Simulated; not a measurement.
# Pt2Bi2, HSE06: a self-consistent calculation at fixed positions

Program: an electronic-structure code (development build), plane waves with its own PAW datasets. The cell matches entry 9008911 of the Crystallography Open Database, at 0.999 times its volume per atom.

## Input

Lengths are in Å, energies in eV and positions fractional. Keys for the starting density, mixing and convergence are left out.

```yaml
crystal:
  lattice:
    - [4.314108, 0.0, 0.0]
    - [-2.157054, 3.736128, 0.0]
    - [0.0, 0.0, 5.488865]
  atoms:
    - { symbol: Pt, position: [0.0, 0.0, 0.0] }
    - { symbol: Pt, position: [0.0, 0.0, 0.5] }
    - { symbol: Bi, position: [0.33333, 0.66667, 0.25] }
    - { symbol: Bi, position: [0.66666, 0.33333, 0.75] }
kpoints:
  mp_grid: { grid: [3, 3, 2], shift: [0, 0, 0] }
magnetization:
  spin_polarized: false
scf:
  occupations: { method: cold, width: 0.1667 }
hamiltonian:
  pseudopotentials: { kind: paw }
  xc: hse06
basis:
  ecutwfc: 420
```

## Result

The hybrid ran on the mesh above. Its free energy and density were then corrected to a 5×5×4 mesh, by adding the change that a PBE run showed between the two meshes.

- Free energy: -49852.4108 eV per cell, -12463.1027 eV per atom (its zero depends on the PAW datasets)
- Valence electrons: 66
- k-points at the start of the run: 6
- Spin: not polarised

Electrons near each atom are the smooth valence density's integral over a sphere (radii in Å: Pt 1.40, Bi 1.40). The spheres may overlap, only waves up to 11 Å⁻¹ are summed, and the values aren't ionic charges.

| Atom | Electrons |
|---|---|
| Pt 1 | 17.14 |
| Pt 2 | 17.14 |
| Bi 3 | 12.86 |
| Bi 4 | 12.86 |

Long-wave Fourier components of the smooth valence density, as its integral over the cell times exp(-iG·r), in electrons:

| h k l | d, Å | Re | Im |
|---|---|---|---|
| 0 1 0 | 3.736 | 16.2 | 0.00 |
| 1 0 0 | 3.736 | 16.2 | 0.00 |
| 1 -1 0 | 3.736 | 16.2 | 0.00 |
| 0 1 1 | 3.088 | 14.0 | 0.00 |
| 0 1 -1 | 3.088 | -14.0 | 0.00 |
| 1 0 1 | 3.088 | -14.0 | 0.00 |
| 1 0 -1 | 3.088 | 14.0 | 0.00 |
| 1 -1 1 | 3.088 | 14.0 | 0.00 |
| 1 -1 -1 | 3.088 | -14.0 | 0.00 |
| 0 0 2 | 2.744 | 5.81 | 0.00 |
| 0 1 2 | 2.212 | 20.3 | 0.00 |
| 0 1 -2 | 2.212 | 20.3 | 0.00 |
| 1 0 2 | 2.212 | 20.3 | 0.00 |
| 1 0 -2 | 2.212 | 20.3 | 0.00 |

This state isn't known to be the ground state.
